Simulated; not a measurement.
# Cr2F6Cs2, PBE: a self-consistent calculation at fixed positions

Program: an electronic-structure code (development build), plane waves with its own PAW datasets. The cell is a known structure type with other elements put in, at an estimated volume. It was generated, and needn't be a real material.

## Input

Lengths are in Å, energies in eV and positions fractional. Keys for the starting density, mixing and convergence are left out.

```yaml
crystal:
  lattice:
    - [0.0, 4.23679173, 4.23679173]
    - [4.23679173, 0.0, 4.23679173]
    - [4.23679173, 4.23679173, 0.0]
  atoms:
    - { symbol: Cr, position: [0.0, 0.0, 0.0], spin: 3.0 }
    - { symbol: Cr, position: [0.5, 0.5, 0.5], spin: -3.0 }
    - { symbol: F, position: [0.75, 0.25, 0.25] }
    - { symbol: F, position: [0.25, 0.75, 0.75] }
    - { symbol: F, position: [0.25, 0.75, 0.25] }
    - { symbol: F, position: [0.75, 0.25, 0.75] }
    - { symbol: F, position: [0.25, 0.25, 0.75] }
    - { symbol: F, position: [0.75, 0.75, 0.25] }
    - { symbol: Cs, position: [0.25, 0.25, 0.25] }
    - { symbol: Cs, position: [0.75, 0.75, 0.75] }
kpoints:
  mp_grid: { grid: [4, 4, 4], shift: [0.0, 0.0, 0.0] }
magnetization:
  spin_polarized: true
scf:
  occupations: { method: fermi_dirac }
hamiltonian:
  pseudopotentials: { kind: paw }
  xc: pbe
basis:
  ecutwfc: 420
```

## Result

- Free energy: -22954.7371 eV per cell, -2295.4737 eV per atom (its zero depends on the PAW datasets)
- Energy extrapolated to zero smearing: -22954.6984 eV per cell
- Valence electrons: 88
- k-points at the start of the run: 8
- Spin: collinear
- Total spin moment of the cell: about -8.0 μB

Electrons near each atom are the smooth valence density's integral over a sphere (radii in Å: Cr 1.40, F 0.96, Cs 1.40). The spheres may overlap, only waves up to 11 Å⁻¹ are summed, and the values aren't ionic charges. The spin moments are the program's own, from other spheres that don't overlap.

| Atom | Electrons | Spin moment, μB |
|---|---|---|
| Cr 1 | 13.18 | -3.25 |
| Cr 2 | 13.18 | -3.25 |
| F 3 | 6.72 | -0.03 |
| F 4 | 6.72 | -0.03 |
| F 5 | 6.72 | -0.03 |
| F 6 | 6.72 | -0.03 |
| F 7 | 6.72 | -0.03 |
| F 8 | 6.72 | -0.03 |
| Cs 9 | 6.75 | 0.00 |
| Cs 10 | 6.75 | 0.00 |

Long-wave Fourier components of the smooth valence density, as the integral over the cell of the density times exp(-iG·r), in electrons:

| h k l | d, Å | Re | Im |
|---|---|---|---|
| 0 1 1 | 4.237 | 24.6 | 0.00 |
| 1 0 1 | 4.237 | 24.6 | 0.00 |
| 1 1 0 | 4.237 | 24.6 | 0.00 |
| 0 1 -1 | 2.996 | 13.7 | 0.00 |
| 1 0 -1 | 2.996 | 13.7 | 0.00 |
| 1 1 2 | 2.996 | 13.7 | 0.00 |
| 1 2 1 | 2.996 | 13.7 | 0.00 |
| 1 -1 0 | 2.996 | 13.7 | 0.00 |
| 2 1 1 | 2.996 | 13.7 | 0.00 |
| 0 0 2 | 2.446 | -16.1 | 0.00 |
| 0 2 0 | 2.446 | -16.1 | 0.00 |
| 2 0 0 | 2.446 | -16.1 | 0.00 |
| 2 2 2 | 2.446 | -16.1 | 0.00 |
| 0 2 2 | 2.118 | 41.6 | 0.00 |

This state isn't known to be the ground state.
